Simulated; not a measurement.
# Co2S2Sb2, BLYP: a self-consistent calculation at fixed positions

Program: an electronic-structure code (development build), plane waves with its own PAW datasets. The cell is a crystal's, with a point defect. It was generated, and needn't be a real material.

## Input

Lengths are in Å, energies in eV and positions fractional. Keys for the starting density, mixing and convergence are left out.

```yaml
crystal:
  lattice:
    - [5.028839, 0.023379, 0.024524]
    - [0.028076, 5.917634, -0.037071]
    - [0.018158, -0.022856, 3.73711]
  atoms:
    - { symbol: Co, position: [0.274468, 0.028263, 0.990286] }
    - { symbol: Co, position: [0.707938, 0.536056, 0.547333] }
    - { symbol: S, position: [0.062593, 0.329438, 0.079591] }
    - { symbol: Sb, position: [0.922811, 0.867066, 0.563281] }
    - { symbol: Sb, position: [0.449499, 0.642608, 0.029341] }
    - { symbol: S, position: [0.610051, 0.104018, 0.495288] }
kpoints:
  mp_grid: { grid: [4, 3, 5], shift: [0.0, 0.0, 0.0] }
magnetization:
  spin_polarized: false
scf:
  occupations: { method: fermi_dirac }
  lower_state_search: "off"
hamiltonian:
  pseudopotentials: { kind: paw }
  xc: blyp
total_charge: 1
basis:
  ecutwfc: 420
```

## Result

- Free energy: -25093.9440 eV per cell, -4182.3240 eV per atom (its zero depends on the PAW datasets)
- Energy extrapolated to zero smearing: -25093.8701 eV per cell
- Valence electrons: 75
- k-points at the start of the run: 31
- Spin: not polarised

Electrons near each atom are the smooth valence density's integral over a sphere (radii in Å: Co 1.39, S 1.32, Sb 1.40). The spheres may overlap, only waves up to 11 Å⁻¹ are summed, and the values aren't ionic charges.

| Atom | Electrons |
|---|---|
| Co 1 | 16.78 |
| Co 2 | 16.92 |
| S 3 | 5.23 |
| Sb 4 | 13.45 |
| Sb 5 | 13.23 |
| S 6 | 5.48 |

Long-wave Fourier components of the smooth valence density, as its integral over the cell times exp(-iG·r), in electrons:

| h k l | d, Å | Re | Im |
|---|---|---|---|
| 0 1 0 | 5.917 | 2.21 | 12.9 |
| 1 0 0 | 5.029 | -6.39 | 2.60 |
| 1 1 0 | 3.850 | 3.78 | -21.6 |
| 1 -1 0 | 3.814 | 16.5 | -16.3 |
| 0 0 1 | 3.737 | 0.71 | 5.30 |
| 0 1 -1 | 3.177 | 13.2 | -5.94 |
| 0 1 1 | 3.142 | 6.71 | -3.69 |
| 1 0 1 | 3.014 | -15.5 | -30.8 |
| 1 0 -1 | 2.985 | -4.73 | -35.4 |
| 0 2 0 | 2.958 | 19.4 | -10.1 |
| 1 -1 1 | 2.690 | -0.25 | 14.1 |
| 1 1 -1 | 2.682 | -0.11 | -14.8 |
| 1 1 1 | 2.681 | -0.49 | -14.3 |
| 1 -1 -1 | 2.649 | -14.6 | 5.35 |

This state isn't known to be the ground state.
